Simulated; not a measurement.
# Cm4Cl12, PBE: a self-consistent calculation at fixed positions

Program: an electronic-structure code (development build), plane waves with its own PAW datasets. The cell is strained, with displaced atoms. It was generated, and needn't be a real material.

## Input

Lengths are in Å, energies in eV and positions fractional. Keys for the starting density, mixing and convergence are left out.

```yaml
crystal:
  lattice:
    - [3.697775, 6.341821, 0.019957]
    - [-3.758501, 6.389959, 4.20229]
    - [-0.108472, 0.088782, 8.173531]
  atoms:
    - { symbol: Cm, position: [0.344731, 0.328046, 0.466614] }
    - { symbol: Cm, position: [0.353238, 0.321205, 0.999164] }
    - { symbol: Cm, position: [0.6752, 0.677817, 0.028684] }
    - { symbol: Cm, position: [0.624911, 0.685086, 0.536638] }
    - { symbol: Cl, position: [0.356745, 0.925963, 0.159221] }
    - { symbol: Cl, position: [0.405339, 0.891633, 0.699948] }
    - { symbol: Cl, position: [0.114995, 0.289048, 0.226532] }
    - { symbol: Cl, position: [0.08282, 0.289642, 0.733091] }
    - { symbol: Cl, position: [0.688258, 0.366256, 0.4657] }
    - { symbol: Cl, position: [0.734976, 0.335248, 0.981883] }
    - { symbol: Cl, position: [0.595262, 0.105585, 0.314818] }
    - { symbol: Cl, position: [0.61268, 0.098855, 0.81381] }
    - { symbol: Cl, position: [0.909808, 0.70853, 0.251014] }
    - { symbol: Cl, position: [0.9157, 0.693831, 0.783476] }
    - { symbol: Cl, position: [0.316122, 0.59983, 0.048356] }
    - { symbol: Cl, position: [0.331521, 0.58658, 0.560481] }
kpoints:
  mp_grid: { grid: [3, 3, 3], shift: [0.0, 0.0, 0.5] }
magnetization:
  spin_polarized: false
scf:
  occupations: { method: fermi_dirac }
  lower_state_search: "off"
hamiltonian:
  pseudopotentials: { kind: paw }
  xc: pbe
basis:
  ecutwfc: 420
```

## Result

- Free energy: -77741.6596 eV per cell, -4858.8537 eV per atom (its zero depends on the PAW datasets)
- Energy extrapolated to zero smearing: -77740.1780 eV per cell
- Valence electrons: 156
- k-points at the start of the run: 14
- Spin: not polarised

Electrons near each atom are the smooth valence density's integral over a sphere (radii in Å: Cm 1.40, Cl 1.28). The spheres may overlap, only waves up to 11 Å⁻¹ are summed, and the values aren't ionic charges.

| Atom | Electrons |
|---|---|
| Cm 1 | 15.42 |
| Cm 2 | 15.56 |
| Cm 3 | 15.39 |
| Cm 4 | 15.35 |
| Cl 5 | 6.22 |
| Cl 6 | 6.31 |
| Cl 7 | 6.30 |
| Cl 8 | 6.19 |
| Cl 9 | 6.25 |
| Cl 10 | 6.20 |
| Cl 11 | 6.38 |
| Cl 12 | 6.27 |
| Cl 13 | 6.23 |
| Cl 14 | 6.25 |
| Cl 15 | 6.30 |
| Cl 16 | 6.32 |

Long-wave Fourier components of the smooth valence density, as its integral over the cell times exp(-iG·r), in electrons:

| h k l | d, Å | Re | Im |
|---|---|---|---|
| 0 1 1 | 6.992 | -3.34 | 1.20 |
| 0 0 1 | 6.783 | 3.71 | -1.92 |
| 0 1 0 | 6.394 | -30.2 | -3.55 |
| 1 0 0 | 6.390 | -41.5 | -1.05 |
| 1 1 0 | 6.343 | -31.4 | 2.19 |
| 1 1 1 | 5.476 | 0.28 | 2.84 |
| 1 0 -1 | 5.445 | 9.01 | 1.99 |
| 1 -1 -1 | 4.205 | 3.46 | -1.54 |
| 1 2 1 | 4.192 | 0.29 | -5.60 |
| 1 0 1 | 4.127 | 1.57 | 1.97 |
| 1 1 -1 | 4.088 | -8.09 | -0.62 |
| 0 1 2 | 4.085 | -13.9 | 1.32 |
| 0 2 1 | 3.832 | 0.33 | -1.36 |
| 0 1 -1 | 3.728 | 5.19 | -0.52 |

This state isn't known to be the ground state.
